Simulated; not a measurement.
# Ba4In2Ga2Pt2, PBE: a self-consistent calculation at fixed positions

Program: an electronic-structure code (development build), plane waves with its own PAW datasets. The cell is a known structure type with other elements put in, then strained and with its atoms displaced. It was generated, and needn't be a real material.

## Input

Lengths are in Å, energies in eV and positions fractional. Keys for the starting density, mixing and convergence are left out.

```yaml
crystal:
  lattice:
    - [7.75778, -0.269258, 0.093015]
    - [-0.156377, 4.385478, 0.082058]
    - [-3.110687, 0.283676, 9.359283]
  atoms:
    - { symbol: Ba, position: [0.807917, 0.245172, 0.04147] }
    - { symbol: Ba, position: [0.198134, 0.744548, 0.950165] }
    - { symbol: Ba, position: [0.806427, 0.2266, 0.617477] }
    - { symbol: Ba, position: [0.182995, 0.76174, 0.369058] }
    - { symbol: In, position: [0.320639, 0.226789, 0.699734] }
    - { symbol: In, position: [0.641497, 0.732705, 0.300921] }
    - { symbol: Ga, position: [0.461738, 0.26827, 0.248085] }
    - { symbol: Ga, position: [0.545841, 0.755385, 0.758786] }
    - { symbol: Pt, position: [0.172956, 0.259678, 0.181069] }
    - { symbol: Pt, position: [0.823694, 0.791154, 0.819656] }
kpoints:
  mp_grid: { grid: [3, 4, 2], shift: [0.0, 0.5, 0.0] }
magnetization:
  spin_polarized: false
scf:
  occupations: { method: fermi_dirac }
  lower_state_search: "off"
hamiltonian:
  pseudopotentials: { kind: paw }
  xc: pbe
basis:
  ecutwfc: 420
```

## Result

- Free energy: -67607.1969 eV per cell, -6760.7197 eV per atom (its zero depends on the PAW datasets)
- Energy extrapolated to zero smearing: -67607.0876 eV per cell
- Valence electrons: 128
- k-points at the start of the run: 12
- Spin: not polarised

Electrons near each atom are the smooth valence density's integral over a sphere (radii in Å: Ba 1.40, In 1.40, Ga 1.40, Pt 1.40). The spheres may overlap, only waves up to 11 Å⁻¹ are summed, and the values aren't ionic charges.

| Atom | Electrons |
|---|---|
| Ba 1 | 7.48 |
| Ba 2 | 7.46 |
| Ba 3 | 7.47 |
| Ba 4 | 7.46 |
| In 5 | 11.47 |
| In 6 | 11.57 |
| Ga 7 | 12.62 |
| Ga 8 | 12.68 |
| Pt 9 | 17.39 |
| Pt 10 | 17.47 |

Long-wave Fourier components of the smooth valence density, as its integral over the cell times exp(-iG·r), in electrons:

| h k l | d, Å | Re | Im |
|---|---|---|---|
| 0 0 1 | 9.391 | 12.0 | -0.14 |
| 1 0 0 | 7.383 | -9.17 | -0.66 |
| 1 0 -1 | 6.904 | 30.4 | -1.49 |
| 1 0 1 | 5.103 | -9.04 | 1.69 |
| 0 0 2 | 4.695 | -46.8 | 1.68 |
| 1 0 -2 | 4.648 | 37.6 | 3.69 |
| 0 1 0 | 4.375 | 3.50 | -0.32 |
| 0 1 1 | 4.025 | -22.6 | 8.30 |
| 0 1 -1 | 3.909 | 22.9 | -7.28 |
| 1 -1 0 | 3.858 | 27.6 | 4.87 |
| 2 0 -1 | 3.854 | 21.7 | 5.70 |
| 1 -1 -1 | 3.836 | 6.53 | 2.13 |
| 2 0 0 | 3.691 | -19.2 | -3.15 |
| 1 1 0 | 3.676 | -22.5 | 0.67 |

This state isn't known to be the ground state.
